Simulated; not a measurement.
# La2Si3Al2, r2SCAN: a self-consistent calculation at fixed positions

Program: an electronic-structure code (development build), plane waves with its own PAW datasets. The cell is a crystal's, with a point defect. It was generated, and needn't be a real material.

## Input

Lengths are in Å, energies in eV and positions fractional. Keys for the starting density, mixing and convergence are left out.

```yaml
crystal:
  lattice:
    - [2.145131, 3.715333, -0.008873]
    - [-2.142957, 3.714078, -0.004933]
    - [-0.010739, -0.021727, 11.625991]
  atoms:
    - { symbol: La, position: [0.995967, 0.005183, 0.175459] }
    - { symbol: La, position: [0.982031, 0.021352, 0.797894] }
    - { symbol: Si, position: [0.663028, 0.679806, 0.009431] }
    - { symbol: Si, position: [0.306242, 0.358125, 0.360694] }
    - { symbol: Si, position: [0.649974, 0.661357, 0.627863] }
    - { symbol: Al, position: [0.282256, 0.385183, 0.586581] }
    - { symbol: Al, position: [0.696771, 0.625654, 0.407278] }
kpoints:
  mp_grid: { grid: [5, 5, 2], shift: [0.0, 0.0, 0.0] }
magnetization:
  spin_polarized: false
scf:
  occupations: { method: fermi_dirac }
  lower_state_search: "off"
hamiltonian:
  pseudopotentials: { kind: paw }
  xc: r2scan
basis:
  ecutwfc: 500
```

## Result

- Free energy: -15529.4243 eV per cell, -2218.4892 eV per atom (its zero depends on the PAW datasets)
- Energy extrapolated to zero smearing: -15529.3528 eV per cell
- Valence electrons: 40
- k-points at the start of the run: 26
- Spin: not polarised

Electrons near each atom are the smooth valence density's integral over a sphere (radii in Å: La 1.40, Si 1.40, Al 1.40). The spheres may overlap, only waves up to 11 Å⁻¹ are summed, and the values aren't ionic charges.

| Atom | Electrons |
|---|---|
| La 1 | 8.13 |
| La 2 | 8.12 |
| Si 3 | 3.01 |
| Si 4 | 3.43 |
| Si 5 | 3.48 |
| Al 6 | 2.13 |
| Al 7 | 2.12 |

Long-wave Fourier components of the smooth valence density, as its integral over the cell times exp(-iG·r), in electrons:

| h k l | d, Å | Re | Im |
|---|---|---|---|
| 0 0 1 | 11.626 | 1.81 | 0.14 |
| 0 0 2 | 5.813 | -7.28 | -2.30 |
| 0 0 3 | 3.875 | -4.52 | -2.56 |
| 1 0 0 | 3.715 | 7.65 | 2.05 |
| 1 1 0 | 3.715 | 7.27 | -1.85 |
| 0 1 0 | 3.713 | 6.44 | 0.96 |
| 1 1 -1 | 3.542 | 3.11 | -1.83 |
| 1 0 -1 | 3.542 | 6.01 | 1.60 |
| 0 1 -1 | 3.537 | 6.23 | 0.54 |
| 0 1 1 | 3.537 | 4.60 | 1.52 |
| 1 0 1 | 3.535 | 2.63 | 1.88 |
| 1 1 1 | 3.535 | 5.95 | -0.66 |
| 1 1 -2 | 3.135 | -5.36 | 0.15 |
| 1 0 -2 | 3.135 | -7.74 | 1.30 |

This state isn't known to be the ground state.
